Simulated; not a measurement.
# SiHfPd, PBE with spin-orbit coupling: a self-consistent calculation at fixed positions

Program: an electronic-structure code (development build), plane waves with its own PAW datasets. The cell is a known structure type with other elements put in, at an estimated volume. It was generated, and needn't be a real material.

## Input

Lengths are in Å, energies in eV and positions fractional. Keys for the starting density, mixing and convergence are left out.

```yaml
crystal:
  lattice:
    - [0.0, 2.963513, 2.963513]
    - [2.963513, 0.0, 2.963513]
    - [2.963513, 2.963513, 0.0]
  atoms:
    - { symbol: Si, position: [0.5, 0.5, 0.5] }
    - { symbol: Hf, position: [0.0, 0.0, 0.0] }
    - { symbol: Pd, position: [0.25, 0.25, 0.25] }
kpoints:
  mp_grid: { grid: [5, 5, 5], shift: [0.0, 0.0, 0.0] }
magnetization:
  noncollinear: true
  spin_orbit: true
scf:
  occupations: { method: fermi_dirac }
hamiltonian:
  pseudopotentials: { kind: paw_fr }
  xc: pbe
basis:
  ecutwfc: 420
```

## Result

- Free energy: -23352.7238 eV per cell, -7784.2413 eV per atom (its zero depends on the PAW datasets)
- Energy extrapolated to zero smearing: -23352.7229 eV per cell
- Valence electrons: 48
- k-points at the start of the run: 10
- Spin: spinor wavefunctions, with every site's spin moment under 0.01 μB

Electrons near each atom are the smooth valence density's integral over a sphere (radii in Å: Si 1.40, Hf 1.40, Pd 1.40). The spheres may overlap, only waves up to 11 Å⁻¹ are summed, and the values aren't ionic charges.

| Atom | Electrons |
|---|---|
| Si 1 | 3.52 |
| Hf 2 | 24.17 |
| Pd 3 | 17.90 |

Long-wave Fourier components of the smooth valence density, as the integral over the cell of the density times exp(-iG·r), in electrons:

| h k l | d, Å | Re | Im |
|---|---|---|---|
| 0 1 0 | 3.422 | 17.3 | -12.8 |
| 1 0 0 | 3.422 | 17.3 | -12.8 |
| 0 0 1 | 3.422 | 17.3 | -12.8 |
| 1 1 1 | 3.422 | 17.3 | 12.8 |
| 0 1 1 | 2.963 | 6.77 | 0.00 |
| 1 0 1 | 2.963 | 6.77 | 0.00 |
| 1 1 0 | 2.963 | 6.77 | 0.00 |
| 0 1 -1 | 2.095 | 20.7 | 0.00 |
| 1 0 -1 | 2.095 | 20.7 | 0.00 |
| 1 1 2 | 2.095 | 20.7 | 0.00 |
| 1 2 1 | 2.095 | 20.7 | 0.00 |
| 1 -1 0 | 2.095 | 20.7 | 0.00 |
| 2 1 1 | 2.095 | 20.7 | 0.00 |
| 0 1 2 | 1.787 | 10.6 | 5.97 |

This state isn't known to be the ground state.
